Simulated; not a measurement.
# LaO6Ba2Br, a composed functional: a self-consistent calculation at fixed positions

Program: an electronic-structure code (development build), plane waves with its own PAW datasets. The cell is a known structure type with other elements put in, at an estimated volume. It was generated, and needn't be a real material.

## Input

Lengths are in Å, energies in eV and positions fractional. Keys for the starting density, mixing and convergence are left out.

```yaml
crystal:
  lattice:
    - [3.125842, 3.179171, 4.464217]
    - [3.129158, -3.157375, 4.464217]
    - [6.306425, 0.0, 0.0]
  atoms:
    - { symbol: La, position: [0.5, 0.5, 0.0] }
    - { symbol: O, position: [0.207, 0.749, 0.296] }
    - { symbol: O, position: [0.793, 0.251, 0.704] }
    - { symbol: O, position: [0.803, 0.247, 0.236] }
    - { symbol: O, position: [0.197, 0.753, 0.764] }
    - { symbol: Ba, position: [0.752, 0.74, 0.258] }
    - { symbol: Ba, position: [0.248, 0.26, 0.742] }
    - { symbol: Br, position: [0.0, 0.0, 0.5] }
    - { symbol: O, position: [0.262, 0.188, 0.278] }
    - { symbol: O, position: [0.738, 0.812, 0.722] }
kpoints:
  mp_grid: { grid: [4, 4, 4], shift: [0.0, 0.0, 0.5] }
magnetization:
  spin_polarized: false
scf:
  occupations: { method: fermi_dirac }
  lower_state_search: "off"
hamiltonian:
  pseudopotentials: { kind: paw }
  xc:
    exchange: { pbe: { weight: 1.0, kappa: 0.864, mu: 0.1668 } }
    correlation: lyp
basis:
  ecutwfc: 420
```

## Result

- Free energy: -24120.3485 eV per cell, -2412.0349 eV per atom (its zero depends on the PAW datasets)
- Energy extrapolated to zero smearing: -24120.3485 eV per cell
- Valence electrons: 74
- k-points at the start of the run: 32
- Spin: not polarised

Electrons near each atom are the smooth valence density's integral over a sphere (radii in Å: La 1.40, O 0.95, Ba 1.40, Br 1.40). The spheres may overlap, only waves up to 11 Å⁻¹ are summed, and the values aren't ionic charges.

| Atom | Electrons |
|---|---|
| La 1 | 8.25 |
| O 2 | 5.57 |
| O 3 | 5.57 |
| O 4 | 5.57 |
| O 5 | 5.57 |
| Ba 6 | 7.29 |
| Ba 7 | 7.29 |
| Br 8 | 6.33 |
| O 9 | 5.58 |
| O 10 | 5.58 |

Long-wave Fourier components of the smooth valence density, as its integral over the cell times exp(-iG·r), in electrons:

| h k l | d, Å | Re | Im |
|---|---|---|---|
| 1 0 0 | 5.173 | 3.31 | 0.00 |
| 0 0 1 | 5.165 | -2.15 | 0.00 |
| 0 1 0 | 5.162 | 0.90 | 0.00 |
| 1 1 1 | 5.137 | -1.52 | 0.00 |
| 0 1 1 | 4.471 | -10.1 | 0.00 |
| 1 0 1 | 4.469 | -10.0 | 0.00 |
| 1 1 0 | 4.464 | 9.59 | 0.00 |
| 1 0 -1 | 3.168 | -5.87 | 0.00 |
| 1 -1 0 | 3.168 | 5.08 | 0.00 |
| 0 1 -1 | 3.162 | -6.22 | 0.00 |
| 2 1 1 | 3.155 | -6.28 | 0.00 |
| 1 1 2 | 3.153 | 5.62 | 0.00 |
| 1 2 1 | 3.150 | -6.18 | 0.00 |
| 1 -1 -1 | 2.703 | 4.78 | 0.00 |

This state isn't known to be the ground state.
